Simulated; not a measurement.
# CdOs3N, PBE: a self-consistent calculation at fixed positions

Program: an electronic-structure code (development build), plane waves with its own PAW datasets. The cell is a known structure type with other elements put in, at an estimated volume. It was generated, and needn't be a real material.

## Input

Lengths are in Å, energies in eV and positions fractional. Keys for the starting density, mixing and convergence are left out.

```yaml
crystal:
  lattice:
    - [3.971657, 0.0, 0.0]
    - [0.0, 3.971657, 0.0]
    - [0.0, 0.0, 3.971657]
  atoms:
    - { symbol: Cd, position: [0.0, 0.0, 0.0] }
    - { symbol: Os, position: [0.0, 0.5, 0.5] }
    - { symbol: Os, position: [0.5, 0.0, 0.5] }
    - { symbol: Os, position: [0.5, 0.5, 0.0] }
    - { symbol: "N", position: [0.5, 0.5, 0.5] }
kpoints:
  mp_grid: { grid: [5, 5, 5], shift: [0.5, 0.5, 0.5] }
magnetization:
  spin_polarized: false
scf:
  occupations: { method: fermi_dirac }
  lower_state_search: "off"
hamiltonian:
  pseudopotentials: { kind: paw }
  xc: pbe
basis:
  ecutwfc: 420
```

## Result

- Free energy: -42787.5845 eV per cell, -8557.5169 eV per atom (its zero depends on the PAW datasets)
- Energy extrapolated to zero smearing: -42787.5120 eV per cell
- Valence electrons: 73
- k-points at the start of the run: 10
- Spin: not polarised

Electrons near each atom are the smooth valence density's integral over a sphere (radii in Å: Cd 1.40, Os 1.40, N 1.02). The spheres may overlap, only waves up to 11 Å⁻¹ are summed, and the values aren't ionic charges.

| Atom | Electrons |
|---|---|
| Cd 1 | 19.23 |
| Os 2 | 15.38 |
| Os 3 | 15.38 |
| Os 4 | 15.38 |
| N 5 | 5.58 |

Long-wave Fourier components of the smooth valence density, as its integral over the cell times exp(-iG·r), in electrons:

| h k l | d, Å | Re | Im |
|---|---|---|---|
| 0 0 1 | 3.972 | 0.53 | 0.00 |
| 0 1 0 | 3.972 | 0.53 | 0.00 |
| 1 0 0 | 3.972 | 0.53 | 0.00 |
| 0 1 1 | 2.808 | 7.36 | 0.00 |
| 0 1 -1 | 2.808 | 7.36 | 0.00 |
| 1 0 1 | 2.808 | 7.36 | 0.00 |
| 1 0 -1 | 2.808 | 7.36 | 0.00 |
| 1 1 0 | 2.808 | 7.36 | 0.00 |
| 1 -1 0 | 2.808 | 7.36 | 0.00 |
| 1 1 1 | 2.293 | 27.6 | 0.00 |
| 1 1 -1 | 2.293 | 27.6 | 0.00 |
| 1 -1 1 | 2.293 | 27.6 | 0.00 |
| 1 -1 -1 | 2.293 | 27.6 | 0.00 |
| 0 0 2 | 1.986 | 26.3 | 0.00 |

This state isn't known to be the ground state.
